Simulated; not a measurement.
# Sb2Te2S2, r2SCAN: a self-consistent calculation at fixed positions

Program: an electronic-structure code (development build), plane waves with its own PAW datasets. The cell is a known structure type with other elements put in, at an estimated volume. It was generated, and needn't be a real material.

## Input

Lengths are in Å, energies in eV and positions fractional. Keys for the starting density, mixing and convergence are left out.

```yaml
crystal:
  lattice:
    - [7.003005, 0.0, 0.0]
    - [0.378477, 5.518312, 3.636974]
    - [-1.089915, -0.939642, 3.636974]
  atoms:
    - { symbol: Sb, position: [0.75337, 0.51507, 0.61913] }
    - { symbol: Sb, position: [0.24663, 0.48493, 0.38087] }
    - { symbol: Te, position: [0.09445, 0.25352, 0.92048] }
    - { symbol: Te, position: [0.90555, 0.74648, 0.07952] }
    - { symbol: S, position: [0.63647, 0.20036, 0.21804] }
    - { symbol: S, position: [0.36353, 0.79964, 0.78196] }
kpoints:
  mp_grid: { grid: [3, 3, 5], shift: [0.0, 0.5, 0.5] }
magnetization:
  spin_polarized: false
scf:
  occupations: { method: fermi_dirac, width: 0.131 }
  lower_state_search: "off"
hamiltonian:
  pseudopotentials: { kind: paw }
  xc: r2scan
basis:
  ecutwfc: 500
```

## Result

- Free energy: -28796.8509 eV per cell, -4799.4751 eV per atom (its zero depends on the PAW datasets)
- Energy extrapolated to zero smearing: -28796.7280 eV per cell
- Valence electrons: 74
- k-points at the start of the run: 23
- Spin: not polarised

Electrons near each atom are the smooth valence density's integral over a sphere (radii in Å: Sb 1.40, Te 1.40, S 1.32). The spheres may overlap, only waves up to 11 Å⁻¹ are summed, and the values aren't ionic charges.

| Atom | Electrons |
|---|---|
| Sb 1 | 13.10 |
| Sb 2 | 13.10 |
| Te 3 | 14.23 |
| Te 4 | 14.23 |
| S 5 | 5.01 |
| S 6 | 5.01 |

Long-wave Fourier components of the smooth valence density, as its integral over the cell times exp(-iG·r), in electrons:

| h k l | d, Å | Re | Im |
|---|---|---|---|
| 1 0 0 | 6.648 | 17.0 | 0.00 |
| 0 1 0 | 6.253 | -23.1 | 0.00 |
| 1 1 0 | 4.944 | -12.7 | 0.00 |
| 1 -1 0 | 4.244 | 7.02 | 0.00 |
| 1 0 -1 | 3.637 | 17.4 | 0.00 |
| 0 1 1 | 3.637 | 17.4 | 0.00 |
| 0 0 1 | 3.554 | 5.45 | 0.00 |
| 1 -1 -1 | 3.551 | 5.45 | 0.00 |
| 2 0 0 | 3.324 | -12.2 | 0.00 |
| 2 1 0 | 3.139 | -5.72 | 0.00 |
| 0 2 0 | 3.126 | -5.92 | 0.00 |
| 1 2 0 | 3.010 | -6.18 | 0.00 |
| 1 1 1 | 2.922 | 15.6 | 0.00 |
| 2 0 -1 | 2.920 | 15.6 | 0.00 |

This state isn't known to be the ground state.
